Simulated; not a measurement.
# Er2Ag4In2, a composed functional: a self-consistent calculation at fixed positions

Program: an electronic-structure code (development build), plane waves with its own PAW datasets. The cell is a crystal's, with a point defect. It was generated, and needn't be a real material.

## Input

Lengths are in Å, energies in eV and positions fractional. Keys for the starting density, mixing and convergence are left out.

```yaml
crystal:
  lattice:
    - [-3.416758, 0.033668, 3.528087]
    - [3.322089, -0.075001, 3.433418]
    - [-0.108668, 6.784151, -0.041333]
  atoms:
    - { symbol: Er, position: [0.030069, 0.531363, 0.254771] }
    - { symbol: Ag, position: [0.483239, 0.035642, 0.748788] }
    - { symbol: Ag, position: [0.055283, 0.49358, 0.730381] }
    - { symbol: Ag, position: [0.507257, 0.015983, 0.239157] }
    - { symbol: Ag, position: [0.01326, 0.988349, 0.989472] }
    - { symbol: Er, position: [0.519085, 0.457366, 0.488023] }
    - { symbol: In, position: [0.945124, 0.029588, 0.506236] }
    - { symbol: In, position: [0.522517, 0.50453, 0.009953] }
kpoints:
  mp_grid: { grid: [4, 4, 3], shift: [0.5, 0.0, 0.0] }
magnetization:
  spin_polarized: false
scf:
  occupations: { method: fermi_dirac, width: 0.0147 }
  lower_state_search: "off"
hamiltonian:
  pseudopotentials: { kind: paw }
  xc: { exchange: { rpw86: 0.49, slater: 0.51 }, correlation: lyp }
basis:
  ecutwfc: 420
```

## Result

- Free energy: -65005.8446 eV per cell, -8125.7306 eV per atom (its zero depends on the PAW datasets)
- Energy extrapolated to zero smearing: -65005.8157 eV per cell
- Valence electrons: 146
- k-points at the start of the run: 24
- Spin: not polarised

Electrons near each atom are the smooth valence density's integral over a sphere (radii in Å: Er 1.40, Ag 1.40, In 1.40). The spheres may overlap, only waves up to 11 Å⁻¹ are summed, and the values aren't ionic charges.

| Atom | Electrons |
|---|---|
| Er 1 | 20.26 |
| Ag 2 | 18.15 |
| Ag 3 | 18.17 |
| Ag 4 | 18.21 |
| Ag 5 | 18.07 |
| Er 6 | 20.31 |
| In 7 | 11.69 |
| In 8 | 11.61 |

Long-wave Fourier components of the smooth valence density, as its integral over the cell times exp(-iG·r), in electrons:

| h k l | d, Å | Re | Im |
|---|---|---|---|
| 0 0 1 | 6.781 | -4.22 | -3.24 |
| 1 0 0 | 4.908 | -1.59 | -4.09 |
| 0 1 0 | 4.773 | -4.13 | -7.50 |
| 1 0 1 | 4.004 | 14.8 | -3.89 |
| 0 1 -1 | 3.963 | 10.5 | 2.72 |
| 1 0 -1 | 3.949 | 6.24 | -4.76 |
| 0 1 1 | 3.846 | 21.1 | 12.0 |
| 1 1 0 | 3.479 | -9.07 | 16.0 |
| 0 0 2 | 3.391 | -10.5 | -2.03 |
| 1 -1 0 | 3.367 | -11.4 | -4.92 |
| 1 1 -1 | 3.112 | -2.66 | -6.38 |
| 1 1 1 | 3.080 | 1.49 | -4.39 |
| 1 -1 1 | 3.055 | -0.76 | 1.35 |
| 1 -1 -1 | 2.978 | 3.12 | -4.84 |

This state isn't known to be the ground state.
